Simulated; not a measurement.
# LaO6Ba2Ru, r2SCAN: a self-consistent calculation at fixed positions

Program: an electronic-structure code (development build), plane waves with its own PAW datasets. The cell matches entry 1534851 of the Crystallography Open Database, at 0.972 times its volume per atom.

## Input

Lengths are in Å, energies in eV and positions fractional. Keys for the starting density, mixing and convergence are left out.

```yaml
crystal:
  lattice:
    - [2.960291, 3.010795, 4.227783]
    - [2.963431, -2.990154, 4.227783]
    - [5.972423, 0.0, 0.0]
  atoms:
    - { symbol: La, position: [0.5, 0.5, 0.0] }
    - { symbol: O, position: [0.207, 0.749, 0.296] }
    - { symbol: O, position: [0.793, 0.251, 0.704] }
    - { symbol: O, position: [0.803, 0.247, 0.236] }
    - { symbol: O, position: [0.197, 0.753, 0.764] }
    - { symbol: Ba, position: [0.752, 0.74, 0.258] }
    - { symbol: Ba, position: [0.248, 0.26, 0.742] }
    - { symbol: Ru, position: [0.0, 0.0, 0.5] }
    - { symbol: O, position: [0.262, 0.188, 0.278] }
    - { symbol: O, position: [0.738, 0.812, 0.722] }
kpoints:
  mp_grid: { grid: [4, 4, 4], shift: [0.5, 0.5, 0.0] }
magnetization:
  spin_polarized: false
scf:
  occupations: { method: fermi_dirac }
  lower_state_search: "off"
hamiltonian:
  pseudopotentials: { kind: paw }
  xc: r2scan
basis:
  ecutwfc: 500
```

## Result

- Free energy: -27505.7252 eV per cell, -2750.5725 eV per atom (its zero depends on the PAW datasets)
- Energy extrapolated to zero smearing: -27505.5945 eV per cell
- Valence electrons: 83
- k-points at the start of the run: 32
- Spin: not polarised

Electrons near each atom are the smooth valence density's integral over a sphere (radii in Å: La 1.40, O 0.95, Ba 1.40, Ru 1.40). The spheres may overlap, only waves up to 11 Å⁻¹ are summed, and the values aren't ionic charges.

| Atom | Electrons |
|---|---|
| La 1 | 8.50 |
| O 2 | 5.72 |
| O 3 | 5.72 |
| O 4 | 5.72 |
| O 5 | 5.72 |
| Ba 6 | 7.35 |
| Ba 7 | 7.35 |
| Ru 8 | 16.03 |
| O 9 | 5.73 |
| O 10 | 5.73 |

Long-wave Fourier components of the smooth valence density, as the integral over the cell of the density times exp(-iG·r), in electrons:

| h k l | d, Å | Re | Im |
|---|---|---|---|
| 1 0 0 | 4.899 | 11.4 | 0.00 |
| 0 0 1 | 4.891 | -10.2 | 0.00 |
| 0 1 0 | 4.888 | 9.02 | 0.00 |
| 1 1 1 | 4.865 | -9.61 | 0.00 |
| 0 1 1 | 4.234 | -17.9 | 0.00 |
| 1 0 1 | 4.232 | -17.8 | 0.00 |
| 1 1 0 | 4.228 | 17.4 | 0.00 |
| 1 0 -1 | 3.001 | -11.8 | 0.00 |
| 1 -1 0 | 3.001 | 11.0 | 0.00 |
| 0 1 -1 | 2.994 | -12.1 | 0.00 |
| 2 1 1 | 2.987 | -12.2 | 0.00 |
| 1 1 2 | 2.986 | 11.5 | 0.00 |
| 1 2 1 | 2.983 | -12.1 | 0.00 |
| 1 -1 -1 | 2.560 | -1.78 | 0.00 |

This state isn't known to be the ground state.
